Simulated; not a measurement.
# RbHgN3O6, revPBE: a self-consistent calculation at fixed positions

Program: an electronic-structure code (development build), plane waves with its own PAW datasets. The cell is a slab in vacuum. It was generated, and needn't be a real material.

## Input

Lengths are in Å, energies in eV and positions fractional. Keys for the starting density, mixing and convergence are left out.

```yaml
crystal:
  lattice:
    - [5.620484, 0.0, 0.0]
    - [0.032429, 5.534959, 0.0]
    - [0.0, 0.0, 21.47287836]
  atoms:
    - { symbol: Rb, position: [0.987471, 0.009226, 0.40111432] }
    - { symbol: Hg, position: [0.476755, 0.522265, 0.53579487] }
    - { symbol: "N", position: [0.489185, 0.518567, 0.39584819] }
    - { symbol: "N", position: [0.982714, 0.521203, 0.53546062] }
    - { symbol: "N", position: [0.47383, 0.006874, 0.53317138] }
    - { symbol: O, position: [0.228425, 0.50342, 0.40004716] }
    - { symbol: O, position: [0.744277, 0.501319, 0.39887556] }
    - { symbol: O, position: [0.965997, 0.259083, 0.53353] }
    - { symbol: O, position: [0.983, 0.7565, 0.5332532] }
    - { symbol: O, position: [0.485751, 0.990592, 0.46286553] }
    - { symbol: O, position: [0.472854, 0.020517, 0.60415181] }
kpoints:
  mp_grid: { grid: [3, 3, 1], shift: [0.5, 0.0, 0.0] }
magnetization:
  spin_polarized: false
scf:
  occupations: { method: cold, width: 0.0779 }
  lower_state_search: "off"
hamiltonian:
  pseudopotentials: { kind: paw }
  xc: revpbe
efield:
  axis: 3
  dipole_correction: true
  amplitude: 0.2
basis:
  ecutwfc: 420
```

## Result

- Free energy: -21640.0018 eV per cell, -1967.2729 eV per atom (its zero depends on the PAW datasets)
- Energy extrapolated to zero smearing: -21639.9946 eV per cell
- Valence electrons: 80
- k-points at the start of the run: 5
- Spin: not polarised

Electrons near each atom are the smooth valence density's integral over a sphere (radii in Å: Rb 1.40, Hg 1.40, N 1.02, O 0.95). The spheres may overlap, only waves up to 11 Å⁻¹ are summed, and the values aren't ionic charges.

| Atom | Electrons |
|---|---|
| Rb 1 | 7.44 |
| Hg 2 | 18.45 |
| N 3 | 4.85 |
| N 4 | 5.18 |
| N 5 | 4.63 |
| O 6 | 5.48 |
| O 7 | 5.52 |
| O 8 | 5.44 |
| O 9 | 5.68 |
| O 10 | 5.44 |
| O 11 | 5.35 |

Long-wave Fourier components of the smooth valence density, as the integral over the cell of the density times exp(-iG·r), in electrons:

| h k l | d, Å | Re | Im |
|---|---|---|---|
| 0 0 1 | 21.473 | -71.9 | -3.89 |
| 0 0 2 | 10.736 | 50.9 | 3.58 |
| 0 0 3 | 7.158 | -25.2 | 2.72 |
| 1 0 0 | 5.620 | -14.2 | -2.19 |
| 0 1 0 | 5.535 | -14.6 | 2.63 |
| 1 0 1 | 5.437 | 14.0 | -3.06 |
| 1 0 -1 | 5.437 | 12.2 | 7.07 |
| 0 0 4 | 5.368 | 3.82 | -13.5 |
| 0 1 1 | 5.360 | 13.7 | 0.86 |
| 0 1 -1 | 5.360 | 13.4 | -6.07 |
| 1 0 2 | 4.979 | -11.6 | 6.47 |
| 1 0 -2 | 4.979 | -8.87 | -9.50 |
| 0 1 2 | 4.920 | -10.7 | -1.20 |
| 0 1 -2 | 4.920 | -10.7 | 6.20 |

This state isn't known to be the ground state.
